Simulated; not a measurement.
# S4HgIn2, HSE06: a self-consistent calculation at fixed positions

Program: an electronic-structure code (development build), plane waves with its own PAW datasets. The cell is a known structure type with other elements put in, at an estimated volume. It was generated, and needn't be a real material.

## Input

Lengths are in Å, energies in eV and positions fractional. Keys for the starting density, mixing and convergence are left out.

```yaml
crystal:
  lattice:
    - [0.0, 5.550279, 0.0]
    - [5.550279, 0.0, 0.0]
    - [2.775139, 2.775139, -5.681236]
  atoms:
    - { symbol: S, position: [0.367, 0.407, 0.726] }
    - { symbol: S, position: [0.593, 0.093, 0.274] }
    - { symbol: S, position: [0.907, 0.867, 0.726] }
    - { symbol: S, position: [0.133, 0.633, 0.274] }
    - { symbol: Hg, position: [0.0, 0.0, 0.0] }
    - { symbol: In, position: [0.75, 0.25, 0.5] }
    - { symbol: In, position: [0.5, 0.5, 0.0] }
kpoints:
  mp_grid: { grid: [2, 2, 2], shift: [0, 0, 0] }
magnetization:
  spin_polarized: false
scf:
  occupations: { method: fermi_dirac }
hamiltonian:
  pseudopotentials: { kind: paw }
  xc: hse06
basis:
  ecutwfc: 420
```

## Result

The hybrid ran on the mesh above. Its free energy and density were then corrected to a 4×4×3 mesh, by adding the change that a PBE run showed between the two meshes.

- Free energy: -28634.0485 eV per cell, -4090.5784 eV per atom (its zero depends on the PAW datasets)
- Valence electrons: 70
- k-points at the start of the run: 4
- Spin: not polarised

Electrons near each atom are the smooth valence density's integral over a sphere (radii in Å: S 1.32, Hg 1.40, In 1.40). The spheres may overlap, only waves up to 11 Å⁻¹ are summed, and the values aren't ionic charges.

| Atom | Electrons |
|---|---|
| S 1 | 5.35 |
| S 2 | 5.35 |
| S 3 | 5.35 |
| S 4 | 5.35 |
| Hg 5 | 18.67 |
| In 6 | 11.51 |
| In 7 | 11.45 |

Long-wave Fourier components of the smooth valence density, as the integral over the cell of the density times exp(-iG·r), in electrons:

| h k l | d, Å | Re | Im |
|---|---|---|---|
| 0 0 1 | 5.681 | 14.3 | 0.00 |
| 0 1 0 | 4.987 | 6.32 | -8.47 |
| 0 1 1 | 4.987 | 6.32 | 8.47 |
| 1 0 0 | 4.987 | 6.32 | 8.47 |
| 1 0 1 | 4.987 | 6.32 | -8.47 |
| 1 1 1 | 3.925 | 14.6 | 0.00 |
| 1 -1 0 | 3.925 | 14.6 | 0.00 |
| 1 1 2 | 3.229 | 29.3 | -11.7 |
| 1 1 0 | 3.229 | 29.3 | 11.7 |
| 1 -1 1 | 3.229 | 29.3 | 11.7 |
| 1 -1 -1 | 3.229 | 29.3 | -11.7 |
| 0 1 2 | 3.128 | 5.18 | -8.40 |
| 0 1 -1 | 3.128 | 5.18 | 8.40 |
| 1 0 2 | 3.128 | 5.18 | 8.40 |

This state isn't known to be the ground state.
